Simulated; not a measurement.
# NiF5Pt, PBE +U: a self-consistent calculation at fixed positions

Program: an electronic-structure code (development build), plane waves with its own PAW datasets. The cell is a crystal's, with a point defect. It was generated, and needn't be a real material.

## Input

Lengths are in Å, energies in eV and positions fractional. Keys for the starting density, mixing and convergence are left out.

```yaml
crystal:
  lattice:
    - [4.804931, 0.045439, -0.005766]
    - [-2.363114, 4.375035, -0.009733]
    - [-2.394682, 1.429724, 4.755649]
  atoms:
    - { symbol: Ni, position: [0.479103, 0.505739, 0.494798] }
    - { symbol: F, position: [0.237388, 0.12446, 0.730441] }
    - { symbol: F, position: [0.898831, 0.381393, 0.765227] }
    - { symbol: F, position: [0.624011, 0.744299, 0.74686] }
    - { symbol: F, position: [0.746046, 0.86306, 0.265921] }
    - { symbol: F, position: [0.118078, 0.638657, 0.247466] }
    - { symbol: Pt, position: [0.012944, 0.994629, 0.006817] }
kpoints:
  mp_grid: { grid: [5, 4, 4], shift: [0.5, 0.0, 0.0] }
magnetization:
  spin_polarized: true
scf:
  occupations: { method: fermi_dirac }
hamiltonian:
  pseudopotentials: { kind: paw }
  xc: pbe
  hubbard:
    projectors: all-electron-ortho-atomic
    sites: [{ species: Ni, l: d, u_eff: 6.0 }]
total_charge: -1
basis:
  ecutwfc: 420
```

## Result

- Free energy: -22391.9886 eV per cell, -3198.8555 eV per atom (its zero depends on the PAW datasets)
- Energy extrapolated to zero smearing: -22391.9855 eV per cell
- Valence electrons: 72
- k-points at the start of the run: 42
- Spin: collinear
- Total spin moment of the cell: about 2.0 μB

Electrons near each atom are the smooth valence density's integral over a sphere (radii in Å: Ni 1.38, F 0.96, Pt 1.40). The spheres may overlap, only waves up to 11 Å⁻¹ are summed, and the values aren't ionic charges. The spin moments are the program's own, from other spheres that don't overlap.

| Atom | Electrons | Spin moment, μB |
|---|---|---|
| Ni 1 | 17.86 | 1.57 |
| F 2 | 6.77 | 0.03 |
| F 3 | 6.74 | 0.02 |
| F 4 | 6.79 | 0.08 |
| F 5 | 6.75 | 0.02 |
| F 6 | 6.86 | 0.03 |
| Pt 7 | 17.59 | 0.06 |

Eigenvalues of the Hubbard occupation matrices (spin up; spin down):

- Ni 1 3d: 0.99 0.99 1.00 1.00 1.00; 0.11 0.22 1.00 1.00 1.00

Long-wave Fourier components of the smooth valence density, as its integral over the cell times exp(-iG·r), in electrons:

| h k l | d, Å | Re | Im |
|---|---|---|---|
| 0 0 1 | 4.757 | -2.11 | 5.26 |
| 0 1 0 | 4.209 | -1.89 | 8.06 |
| 1 0 0 | 4.067 | 3.73 | 0.73 |
| 1 -1 -1 | 4.014 | -5.71 | -7.45 |
| 0 1 1 | 3.734 | 37.0 | -1.16 |
| 1 0 -1 | 3.659 | 27.5 | 4.49 |
| 1 -1 0 | 3.610 | 28.0 | 5.05 |
| 0 1 -1 | 2.778 | 12.0 | -0.09 |
| 1 0 1 | 2.726 | 22.7 | -1.77 |
| 1 -1 -2 | 2.714 | 22.8 | -1.32 |
| 1 1 0 | 2.523 | 10.1 | -3.54 |
| 1 -2 -1 | 2.482 | 9.63 | -2.75 |
| 2 -1 -1 | 2.402 | 8.16 | 6.18 |
| 0 1 2 | 2.388 | -3.97 | -7.06 |

This state isn't known to be the ground state.
